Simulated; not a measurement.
# Br6Cr2Cs2, a composed functional: a self-consistent calculation at fixed positions

Program: an electronic-structure code (development build), plane waves with its own PAW datasets. The cell is strained, with displaced atoms. It was generated, and needn't be a real material.

## Input

Lengths are in Å, energies in eV and positions fractional. Keys for the starting density, mixing and convergence are left out.

```yaml
crystal:
  lattice:
    - [3.597243, 6.54041, -0.169809]
    - [-3.768339, 6.639193, 0.032793]
    - [-0.173712, -0.067826, 6.619491]
  atoms:
    - { symbol: Br, position: [0.165504, 0.674427, 0.256069] }
    - { symbol: Br, position: [0.332023, 0.827155, 0.767996] }
    - { symbol: Br, position: [0.15636, 0.164795, 0.27065] }
    - { symbol: Br, position: [0.837835, 0.325037, 0.773847] }
    - { symbol: Br, position: [0.683397, 0.159449, 0.273291] }
    - { symbol: Br, position: [0.845296, 0.840158, 0.782462] }
    - { symbol: Cr, position: [0.007405, 0.998199, 0.002787] }
    - { symbol: Cr, position: [0.996416, 0.002613, 0.499736] }
    - { symbol: Cs, position: [0.33949, 0.328859, 0.751536] }
    - { symbol: Cs, position: [0.664982, 0.668636, 0.255225] }
kpoints:
  mp_grid: { grid: [3, 3, 3], shift: [0.5, 0.0, 0.5] }
magnetization:
  spin_polarized: false
scf:
  occupations: { method: fermi_dirac }
  lower_state_search: "off"
hamiltonian:
  pseudopotentials: { kind: paw }
  xc: { exchange: r2scan, correlation: pbe }
basis:
  ecutwfc: 500
```

## Result

- Free energy: -34899.7698 eV per cell, -3489.9770 eV per atom (its zero depends on the PAW datasets)
- Energy extrapolated to zero smearing: -34899.5370 eV per cell
- Valence electrons: 88
- k-points at the start of the run: 14
- Spin: not polarised

Electrons near each atom are the smooth valence density's integral over a sphere (radii in Å: Br 1.40, Cr 1.40, Cs 1.40). The spheres may overlap, only waves up to 11 Å⁻¹ are summed, and the values aren't ionic charges.

| Atom | Electrons |
|---|---|
| Br 1 | 6.14 |
| Br 2 | 6.14 |
| Br 3 | 6.15 |
| Br 4 | 6.15 |
| Br 5 | 6.18 |
| Br 6 | 6.15 |
| Cr 7 | 12.94 |
| Cr 8 | 12.93 |
| Cs 9 | 6.69 |
| Cs 10 | 6.69 |

Long-wave Fourier components of the smooth valence density, as its integral over the cell times exp(-iG·r), in electrons:

| h k l | d, Å | Re | Im |
|---|---|---|---|
| 0 0 1 | 6.611 | 0.74 | -0.34 |
| 1 1 0 | 6.587 | 26.2 | -0.33 |
| 0 1 0 | 6.498 | 25.2 | 0.04 |
| 1 0 0 | 6.349 | 25.3 | -0.06 |
| 0 1 1 | 4.723 | 1.49 | 1.47 |
| 1 1 -1 | 4.718 | 1.96 | -0.55 |
| 1 0 -1 | 4.716 | -0.98 | 0.76 |
| 1 1 1 | 4.616 | -1.67 | -0.74 |
| 0 1 -1 | 4.551 | -1.63 | 2.12 |
| 1 0 1 | 4.454 | 2.00 | -0.70 |
| 1 2 0 | 3.817 | 21.7 | 0.30 |
| 2 1 0 | 3.726 | 21.5 | -0.23 |
| 1 -1 0 | 3.678 | 21.3 | 0.52 |
| 1 2 1 | 3.318 | -1.54 | -0.07 |

This state isn't known to be the ground state.
